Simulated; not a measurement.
# P2Rb2Ta2, r2SCAN: a self-consistent calculation at fixed positions

Program: an electronic-structure code (development build), plane waves with its own PAW datasets. The cell is a known structure type with other elements put in, at an estimated volume. It was generated, and needn't be a real material.

## Input

Lengths are in Å, energies in eV and positions fractional. Keys for the starting density, mixing and convergence are left out.

```yaml
crystal:
  lattice:
    - [4.377083, 0.0, 0.0]
    - [0.0, 4.377083, 0.0]
    - [0.0, 0.0, 8.935181]
  atoms:
    - { symbol: P, position: [0.0, 0.5, 0.15] }
    - { symbol: P, position: [0.5, 0.0, 0.85] }
    - { symbol: Rb, position: [0.0, 0.5, 0.655] }
    - { symbol: Rb, position: [0.5, 0.0, 0.345] }
    - { symbol: Ta, position: [0.0, 0.0, 0.0] }
    - { symbol: Ta, position: [0.5, 0.5, 0.0] }
kpoints:
  mp_grid: { grid: [4, 4, 2], shift: [0.0, 0.0, 0.0] }
magnetization:
  spin_polarized: false
scf:
  occupations: { method: methfessel_paxton, width: 0.1104 }
  lower_state_search: "off"
hamiltonian:
  pseudopotentials: { kind: paw }
  xc: r2scan
basis:
  ecutwfc: 500
```

## Result

- Free energy: -27964.8556 eV per cell, -4660.8093 eV per atom (its zero depends on the PAW datasets)
- Energy extrapolated to zero smearing: -27964.8547 eV per cell
- Valence electrons: 54
- k-points at the start of the run: 12
- Spin: not polarised

Electrons near each atom are the smooth valence density's integral over a sphere (radii in Å: P 1.39, Rb 1.40, Ta 1.40). The spheres may overlap, only waves up to 11 Å⁻¹ are summed, and the values aren't ionic charges.

| Atom | Electrons |
|---|---|
| P 1 | 4.76 |
| P 2 | 4.76 |
| Rb 3 | 7.49 |
| Rb 4 | 7.49 |
| Ta 5 | 11.18 |
| Ta 6 | 11.18 |

Long-wave Fourier components of the smooth valence density, as its integral over the cell times exp(-iG·r), in electrons:

| h k l | d, Å | Re | Im |
|---|---|---|---|
| 0 0 1 | 8.935 | 20.3 | 0.00 |
| 0 0 2 | 4.468 | 11.9 | 0.00 |
| 0 1 1 | 3.931 | 0.00 | -4.44 |
| 0 1 -1 | 3.931 | 0.00 | 4.44 |
| 1 0 1 | 3.931 | 0.00 | 4.44 |
| 1 0 -1 | 3.931 | 0.00 | -4.44 |
| 0 1 2 | 3.127 | 0.00 | 11.8 |
| 0 1 -2 | 3.127 | 0.00 | -11.8 |
| 1 0 2 | 3.127 | 0.00 | -11.8 |
| 1 0 -2 | 3.127 | 0.00 | 11.8 |
| 1 1 0 | 3.095 | 0.80 | 0.00 |
| 1 -1 0 | 3.095 | 0.80 | 0.00 |
| 0 0 3 | 2.978 | 17.9 | 0.00 |
| 1 1 1 | 2.925 | 15.3 | 0.00 |

This state isn't known to be the ground state.
